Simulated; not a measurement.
# Ag2S4Re2, r2SCAN: a self-consistent calculation at fixed positions

Program: an electronic-structure code (development build), plane waves with its own PAW datasets. The cell is a known structure type with other elements put in, then strained and with its atoms displaced. It was generated, and needn't be a real material.

## Input

Lengths are in Å, energies in eV and positions fractional. Keys for the starting density, mixing and convergence are left out.

```yaml
crystal:
  lattice:
    - [-0.080184, 5.805677, -0.013199]
    - [5.853472, -0.080184, 0.03595]
    - [2.854201, 2.874658, -5.242312]
  atoms:
    - { symbol: Ag, position: [0.009144, 0.983204, 0.000656] }
    - { symbol: Ag, position: [0.756532, 0.247164, 0.505809] }
    - { symbol: S, position: [0.376878, 0.395345, 0.753389] }
    - { symbol: S, position: [0.611468, 0.117867, 0.252592] }
    - { symbol: S, position: [0.891799, 0.861483, 0.73655] }
    - { symbol: S, position: [0.14274, 0.617527, 0.245803] }
    - { symbol: Re, position: [0.508694, 0.484891, 0.011616] }
    - { symbol: Re, position: [0.247133, 0.739288, 0.512332] }
kpoints:
  mp_grid: { grid: [4, 4, 4], shift: [0.5, 0.5, 0.0] }
magnetization:
  spin_polarized: false
scf:
  occupations: { method: gaussian, width: 0.0212 }
  lower_state_search: "off"
hamiltonian:
  pseudopotentials: { kind: paw }
  xc: r2scan
basis:
  ecutwfc: 500
```

## Result

- Free energy: -40591.3633 eV per cell, -5073.9204 eV per atom (its zero depends on the PAW datasets)
- Energy extrapolated to zero smearing: -40591.3625 eV per cell
- Valence electrons: 92
- k-points at the start of the run: 32
- Spin: not polarised

Electrons near each atom are the smooth valence density's integral over a sphere (radii in Å: Ag 1.40, S 1.32, Re 1.40). The spheres may overlap, only waves up to 11 Å⁻¹ are summed, and the values aren't ionic charges.

| Atom | Electrons |
|---|---|
| Ag 1 | 18.08 |
| Ag 2 | 18.09 |
| S 3 | 5.50 |
| S 4 | 5.49 |
| S 5 | 5.53 |
| S 6 | 5.48 |
| Re 7 | 13.54 |
| Re 8 | 13.59 |

Long-wave Fourier components of the smooth valence density, as its integral over the cell times exp(-iG·r), in electrons:

| h k l | d, Å | Re | Im |
|---|---|---|---|
| 0 0 1 | 5.253 | -0.23 | 0.57 |
| 0 1 0 | 5.139 | 3.12 | -3.09 |
| 1 0 1 | 5.090 | 3.33 | -3.35 |
| 0 1 1 | 5.086 | 3.29 | 4.83 |
| 1 0 0 | 5.071 | 4.87 | 3.11 |
| 1 -1 0 | 4.178 | -0.33 | -2.47 |
| 1 1 1 | 4.065 | 0.04 | 1.80 |
| 1 -1 1 | 3.289 | 44.6 | 5.38 |
| 1 -1 -1 | 3.252 | 43.4 | -14.5 |
| 1 1 0 | 3.224 | 44.3 | 13.0 |
| 1 1 2 | 3.207 | 43.9 | -13.7 |
| 0 1 -1 | 3.021 | 5.16 | 4.82 |
| 1 0 2 | 3.004 | 5.33 | 5.26 |
| 1 0 -1 | 2.993 | 3.63 | -6.10 |

This state isn't known to be the ground state.
